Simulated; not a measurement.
# Ga3Nd3Sn3, revPBE: a self-consistent calculation at fixed positions

Program: an electronic-structure code (development build), plane waves with its own PAW datasets. The cell is a known structure type with other elements put in, then strained and with its atoms displaced. It was generated, and needn't be a real material.

## Input

Lengths are in Å, energies in eV and positions fractional. Keys for the starting density, mixing and convergence are left out.

```yaml
crystal:
  lattice:
    - [4.029512, 6.622894, -0.253164]
    - [-4.045964, 6.632393, 0.030128]
    - [-0.172588, -0.078449, 4.633075]
  atoms:
    - { symbol: Ga, position: [0.261596, 0.717893, 0.009853] }
    - { symbol: Ga, position: [0.766039, 0.974463, 0.032376] }
    - { symbol: Ga, position: [0.028182, 0.250569, 0.98446] }
    - { symbol: Nd, position: [0.566155, 0.42161, 0.510582] }
    - { symbol: Nd, position: [0.400494, 0.009474, 0.479974] }
    - { symbol: Nd, position: [0.977018, 0.552674, 0.496337] }
    - { symbol: Sn, position: [0.968444, 0.010329, 0.54434] }
    - { symbol: Sn, position: [0.29263, 0.333106, 0.03133] }
    - { symbol: Sn, position: [0.7147, 0.650721, 0.058287] }
kpoints:
  mp_grid: { grid: [3, 3, 4], shift: [0.5, 0.0, 0.0] }
magnetization:
  spin_polarized: false
scf:
  occupations: { method: fermi_dirac }
  lower_state_search: "off"
hamiltonian:
  pseudopotentials: { kind: paw }
  xc: revpbe
basis:
  ecutwfc: 420
```

## Result

- Free energy: -51463.6609 eV per cell, -5718.1845 eV per atom (its zero depends on the PAW datasets)
- Energy extrapolated to zero smearing: -51462.6827 eV per cell
- Valence electrons: 123
- k-points at the start of the run: 19
- Spin: not polarised

Electrons near each atom are the smooth valence density's integral over a sphere (radii in Å: Ga 1.40, Nd 1.40, Sn 1.40). The spheres may overlap, only waves up to 11 Å⁻¹ are summed, and the values aren't ionic charges.

| Atom | Electrons |
|---|---|
| Ga 1 | 11.76 |
| Ga 2 | 11.84 |
| Ga 3 | 12.05 |
| Nd 4 | 11.48 |
| Nd 5 | 11.49 |
| Nd 6 | 11.68 |
| Sn 7 | 12.19 |
| Sn 8 | 12.46 |
| Sn 9 | 12.45 |

Long-wave Fourier components of the smooth valence density, as its integral over the cell times exp(-iG·r), in electrons:

| h k l | d, Å | Re | Im |
|---|---|---|---|
| 0 1 0 | 6.899 | -1.54 | -2.26 |
| 1 0 0 | 6.872 | 9.62 | -0.01 |
| 1 1 0 | 6.625 | -5.44 | -0.35 |
| 0 0 1 | 4.622 | 13.7 | -5.76 |
| 1 -1 0 | 4.030 | 14.2 | 7.75 |
| 1 0 -1 | 3.984 | 0.83 | -9.00 |
| 0 1 1 | 3.921 | -1.06 | 5.36 |
| 1 2 0 | 3.880 | 6.57 | 10.9 |
| 2 1 0 | 3.866 | -0.03 | -5.08 |
| 1 1 -1 | 3.853 | -8.45 | -5.02 |
| 0 1 -1 | 3.764 | -8.12 | 0.43 |
| 1 1 1 | 3.732 | -6.47 | 9.50 |
| 1 0 1 | 3.702 | 4.39 | 0.93 |
| 0 2 0 | 3.449 | 9.89 | -1.99 |

This state isn't known to be the ground state.
